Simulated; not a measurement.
# Br2H2Ca2, PBEsol: a self-consistent calculation at fixed positions

Program: an electronic-structure code (development build), plane waves with its own PAW datasets. The cell is a known structure type with other elements put in, then strained and with its atoms displaced. It was generated, and needn't be a real material.

## Input

Lengths are in Å, energies in eV and positions fractional. Keys for the starting density, mixing and convergence are left out.

```yaml
crystal:
  lattice:
    - [3.997588, -0.073998, -0.019387]
    - [-0.073998, 3.997662, -0.091046]
    - [-0.034483, -0.161936, 7.084949]
  atoms:
    - { symbol: Br, position: [0.265296, 0.237713, 0.665898] }
    - { symbol: Br, position: [0.713147, 0.719193, 0.343588] }
    - { symbol: H, position: [0.713872, 0.254728, 0.995814] }
    - { symbol: H, position: [0.234399, 0.767386, 0.999099] }
    - { symbol: Ca, position: [0.233061, 0.237105, 0.197549] }
    - { symbol: Ca, position: [0.72872, 0.67945, 0.799082] }
kpoints:
  mp_grid: { grid: [5, 5, 3], shift: [0.5, 0.5, 0.5] }
magnetization:
  spin_polarized: false
scf:
  occupations: { method: fermi_dirac }
  lower_state_search: "off"
hamiltonian:
  pseudopotentials: { kind: paw }
  xc: pbesol
basis:
  ecutwfc: 420
```

## Result

- Free energy: -9099.4037 eV per cell, -1516.5673 eV per atom (its zero depends on the PAW datasets)
- Energy extrapolated to zero smearing: -9099.4037 eV per cell
- Valence electrons: 36
- k-points at the start of the run: 38
- Spin: not polarised

Electrons near each atom are the smooth valence density's integral over a sphere (radii in Å: Br 1.40, H 0.66, Ca 1.40). The spheres may overlap, only waves up to 11 Å⁻¹ are summed, and the values aren't ionic charges.

| Atom | Electrons |
|---|---|
| Br 1 | 6.16 |
| Br 2 | 6.14 |
| H 3 | 0.63 |
| H 4 | 0.62 |
| Ca 5 | 8.40 |
| Ca 6 | 8.45 |

Long-wave Fourier components of the smooth valence density, as its integral over the cell times exp(-iG·r), in electrons:

| h k l | d, Å | Re | Im |
|---|---|---|---|
| 0 0 1 | 7.079 | 1.13 | 0.29 |
| 1 0 0 | 3.995 | -1.73 | -0.13 |
| 0 1 0 | 3.993 | -2.85 | -0.71 |
| 0 1 -1 | 3.548 | 4.78 | 1.78 |
| 0 0 2 | 3.540 | -11.6 | 0.03 |
| 1 0 -1 | 3.496 | 6.20 | 0.76 |
| 1 0 1 | 3.463 | -5.19 | -1.32 |
| 0 1 1 | 3.411 | -5.44 | -2.65 |
| 1 -1 0 | 2.878 | 14.3 | -2.22 |
| 1 1 0 | 2.773 | -12.7 | -4.64 |
| 0 1 -2 | 2.711 | 11.6 | 2.63 |
| 1 -1 1 | 2.690 | 1.33 | -0.78 |
| 1 0 -2 | 2.664 | 10.3 | 1.13 |
| 1 -1 -1 | 2.643 | -2.58 | -0.46 |

This state isn't known to be the ground state.
